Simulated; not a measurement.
# TbGeSeS3Li2, PBE: a self-consistent calculation at fixed positions

Program: an electronic-structure code (development build), plane waves with its own PAW datasets. The cell is a crystal's, with a point defect. It was generated, and needn't be a real material.

## Input

Lengths are in Å, energies in eV and positions fractional. Keys for the starting density, mixing and convergence are left out.

```yaml
crystal:
  lattice:
    - [-3.326746, 3.338491, 3.958629]
    - [3.339567, -3.434699, 4.051348]
    - [3.25417, 3.362123, -4.040445]
  atoms:
    - { symbol: Tb, position: [0.033092, 0.027287, 0.010158] }
    - { symbol: Ge, position: [0.561573, 0.535038, 0.005077] }
    - { symbol: Se, position: [0.472789, 0.490442, 0.596668] }
    - { symbol: S, position: [0.536776, 0.17795, 0.021675] }
    - { symbol: S, position: [0.814246, 0.847151, 0.373014] }
    - { symbol: S, position: [0.10852, 0.557012, 0.00319] }
    - { symbol: Li, position: [0.778678, 0.275056, 0.520955] }
    - { symbol: Li, position: [0.235072, 0.766312, 0.535756] }
kpoints:
  mp_grid: { grid: [4, 4, 4], shift: [0.5, 0.5, 0.5] }
magnetization:
  spin_polarized: false
scf:
  occupations: { method: fermi_dirac }
  lower_state_search: "off"
hamiltonian:
  pseudopotentials: { kind: paw }
  xc: pbe
basis:
  ecutwfc: 420
```

## Result

- Free energy: -22825.4604 eV per cell, -2853.1826 eV per atom (its zero depends on the PAW datasets)
- Energy extrapolated to zero smearing: -22825.0064 eV per cell
- Valence electrons: 73
- k-points at the start of the run: 32
- Spin: not polarised

Electrons near each atom are the smooth valence density's integral over a sphere (radii in Å: Tb 1.40, Ge 1.40, Se 1.40, S 1.32, Li 1.40). The spheres may overlap, only waves up to 11 Å⁻¹ are summed, and the values aren't ionic charges.

| Atom | Electrons |
|---|---|
| Tb 1 | 16.76 |
| Ge 2 | 13.63 |
| Se 3 | 15.21 |
| S 4 | 5.35 |
| S 5 | 5.73 |
| S 6 | 5.25 |
| Li 7 | 2.86 |
| Li 8 | 2.71 |

Long-wave Fourier components of the smooth valence density, as its integral over the cell times exp(-iG·r), in electrons:

| h k l | d, Å | Re | Im |
|---|---|---|---|
| 0 1 -1 | 5.200 | 8.53 | 6.17 |
| 0 1 0 | 5.097 | -10.1 | 0.40 |
| 1 0 -1 | 5.083 | 7.98 | 7.40 |
| 1 0 0 | 5.078 | -7.99 | 1.22 |
| 1 -1 0 | 4.750 | 32.7 | -2.48 |
| 0 0 1 | 4.648 | 16.6 | 3.40 |
| 1 1 -1 | 4.004 | 5.39 | -16.5 |
| 1 -1 1 | 3.349 | 9.05 | -1.85 |
| 1 -1 -1 | 3.296 | 10.3 | -7.56 |
| 0 2 -1 | 3.091 | 15.4 | -21.8 |
| 1 1 -2 | 3.056 | 24.4 | 9.87 |
| 2 0 -1 | 3.033 | 18.5 | -25.5 |
| 1 1 0 | 3.012 | 29.6 | -0.76 |
| 1 -2 1 | 2.841 | 11.7 | -7.39 |

This state isn't known to be the ground state.
